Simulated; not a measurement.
# SbNi2Li3O6, PBE with spin-orbit coupling: a self-consistent calculation at fixed positions

Program: an electronic-structure code (development build), plane waves with its own PAW datasets. The cell is strained, with displaced atoms. It was generated, and needn't be a real material.

## Input

Lengths are in Å, energies in eV and positions fractional. Keys for the starting density, mixing and convergence are left out.

```yaml
crystal:
  lattice:
    - [2.593637, 4.515817, 0.009331]
    - [2.560507, -4.49667, 0.013039]
    - [1.707679, 0.008429, -4.839572]
  atoms:
    - { symbol: Sb, position: [0.981833, 0.973486, 0.982313] }
    - { symbol: Ni, position: [0.341349, 0.633178, 0.063558] }
    - { symbol: Ni, position: [0.671971, 0.322488, 0.989809] }
    - { symbol: Li, position: [0.160551, 0.773581, 0.48085] }
    - { symbol: Li, position: [0.798224, 0.142897, 0.487363] }
    - { symbol: Li, position: [0.489213, 0.491424, 0.527964] }
    - { symbol: O, position: [0.756521, 0.710598, 0.821081] }
    - { symbol: O, position: [0.228852, 0.205909, 0.217131] }
    - { symbol: O, position: [0.351566, 0.045702, 0.768271] }
    - { symbol: O, position: [0.91463, 0.644698, 0.1869] }
    - { symbol: O, position: [0.627354, 0.930224, 0.223339] }
    - { symbol: O, position: [0.061452, 0.44538, 0.787936] }
kpoints:
  mp_grid: { grid: [4, 4, 4], shift: [0.0, 0.0, 0.5] }
magnetization:
  noncollinear: true
  spin_orbit: true
scf:
  occupations: { method: cold, width: 0.0528 }
hamiltonian:
  pseudopotentials: { kind: paw_fr }
  xc: pbe
basis:
  ecutwfc: 420
```

## Result

- Free energy: -22181.4015 eV per cell, -1848.4501 eV per atom (its zero depends on the PAW datasets)
- Energy extrapolated to zero smearing: -22181.4021 eV per cell
- Valence electrons: 96
- k-points at the start of the run: 32
- Spin: spinor wavefunctions, with every site's spin moment under 0.01 μB

Electrons near each atom are the smooth valence density's integral over a sphere (radii in Å: Sb 1.40, Ni 1.38, Li 1.40, O 0.95). The spheres may overlap, only waves up to 11 Å⁻¹ are summed, and the values aren't ionic charges.

| Atom | Electrons |
|---|---|
| Sb 1 | 15.48 |
| Ni 2 | 17.87 |
| Ni 3 | 18.34 |
| Li 4 | 3.36 |
| Li 5 | 2.98 |
| Li 6 | 2.94 |
| O 7 | 5.96 |
| O 8 | 5.72 |
| O 9 | 5.76 |
| O 10 | 5.99 |
| O 11 | 5.80 |
| O 12 | 5.67 |

Long-wave Fourier components of the smooth valence density, as its integral over the cell times exp(-iG·r), in electrons:

| h k l | d, Å | Re | Im |
|---|---|---|---|
| 0 0 1 | 4.847 | 43.4 | -4.06 |
| 1 -1 0 | 4.506 | -0.48 | -1.82 |
| 1 0 0 | 4.295 | -1.51 | 2.17 |
| 0 1 0 | 4.271 | -4.98 | 3.00 |
| 1 0 1 | 3.810 | -5.26 | 8.25 |
| 0 1 1 | 3.791 | -1.60 | 0.92 |
| 1 -1 1 | 3.302 | 7.84 | -2.14 |
| 1 -1 -1 | 3.299 | -8.27 | -0.27 |
| 1 0 -1 | 2.832 | 0.63 | 0.67 |
| 0 1 -1 | 2.826 | -10.7 | 0.17 |
| 2 -1 0 | 2.564 | 24.1 | -5.65 |
| 1 -2 0 | 2.549 | 25.0 | -8.63 |
| 1 1 1 | 2.535 | 25.2 | -0.38 |
| 2 -1 1 | 2.449 | 13.4 | -9.71 |

A later search on this cell and these settings reached a state 101 meV per atom lower, so the state above isn't the ground state.
